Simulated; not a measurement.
# Pb10Tl4, a composed functional: a self-consistent calculation at fixed positions

Program: an electronic-structure code (development build), plane waves with its own PAW datasets. The cell is a known structure type with other elements put in, at an estimated volume. It was generated, and needn't be a real material.

## Input

Lengths are in Å, energies in eV and positions fractional. Keys for the starting density, mixing and convergence are left out.

```yaml
crystal:
  lattice:
    - [10.417543, 0.0, 0.0]
    - [0.0, 10.417543, 0.0]
    - [0.0, 0.0, 3.33674]
  atoms:
    - { symbol: Pb, position: [0.04, 0.22, 0.0] }
    - { symbol: Pb, position: [0.78, 0.04, 0.0] }
    - { symbol: Pb, position: [0.96, 0.78, 0.0] }
    - { symbol: Pb, position: [0.22, 0.96, 0.0] }
    - { symbol: Pb, position: [0.54, 0.28, 0.0] }
    - { symbol: Pb, position: [0.28, 0.46, 0.0] }
    - { symbol: Pb, position: [0.46, 0.72, 0.0] }
    - { symbol: Pb, position: [0.72, 0.54, 0.0] }
    - { symbol: Tl, position: [0.21, 0.71, 0.5] }
    - { symbol: Tl, position: [0.29, 0.21, 0.5] }
    - { symbol: Tl, position: [0.79, 0.29, 0.5] }
    - { symbol: Tl, position: [0.71, 0.79, 0.5] }
    - { symbol: Pb, position: [0.0, 0.5, 0.0] }
    - { symbol: Pb, position: [0.5, 0.0, 0.0] }
kpoints:
  mp_grid: { grid: [2, 2, 5], shift: [0.5, 0.5, 0.0] }
magnetization:
  spin_polarized: false
scf:
  occupations: { method: fermi_dirac }
  lower_state_search: "off"
hamiltonian:
  pseudopotentials: { kind: paw }
  xc: { exchange: { b88: 0.79, rpw86: 0.21 }, correlation: pbe }
basis:
  ecutwfc: 420
```

## Result

- Free energy: -165560.6489 eV per cell, -11825.7606 eV per atom (its zero depends on the PAW datasets)
- Energy extrapolated to zero smearing: -165560.5064 eV per cell
- Valence electrons: 192
- k-points at the start of the run: 3
- Spin: not polarised

Electrons near each atom are the smooth valence density's integral over a sphere (radii in Å: Pb 1.40, Tl 1.40). The spheres may overlap, only waves up to 11 Å⁻¹ are summed, and the values aren't ionic charges.

| Atom | Electrons |
|---|---|
| Pb 1 | 12.11 |
| Pb 2 | 12.11 |
| Pb 3 | 12.11 |
| Pb 4 | 12.11 |
| Pb 5 | 12.11 |
| Pb 6 | 12.11 |
| Pb 7 | 12.11 |
| Pb 8 | 12.11 |
| Tl 9 | 11.44 |
| Tl 10 | 11.44 |
| Tl 11 | 11.44 |
| Tl 12 | 11.44 |
| Pb 13 | 12.18 |
| Pb 14 | 12.18 |

Long-wave Fourier components of the smooth valence density, as its integral over the cell times exp(-iG·r), in electrons:

| h k l | d, Å | Re | Im |
|---|---|---|---|
| 1 1 0 | 7.366 | -9.65 | 0.00 |
| 1 -1 0 | 7.366 | -9.65 | 0.00 |
| 0 2 0 | 5.209 | -16.2 | 0.00 |
| 2 0 0 | 5.209 | -16.2 | 0.00 |
| 1 2 0 | 4.659 | -2.20 | 0.00 |
| 1 -2 0 | 4.659 | 2.20 | 0.00 |
| 2 1 0 | 4.659 | 2.20 | 0.00 |
| 2 -1 0 | 4.659 | -2.20 | 0.00 |
| 2 2 0 | 3.683 | -14.9 | 0.00 |
| 2 -2 0 | 3.683 | -14.9 | 0.00 |
| 0 0 1 | 3.337 | 52.0 | 0.00 |
| 1 3 0 | 3.294 | -23.7 | 0.00 |
| 1 -3 0 | 3.294 | -23.7 | 0.00 |
| 3 1 0 | 3.294 | -23.7 | 0.00 |

This state isn't known to be the ground state.
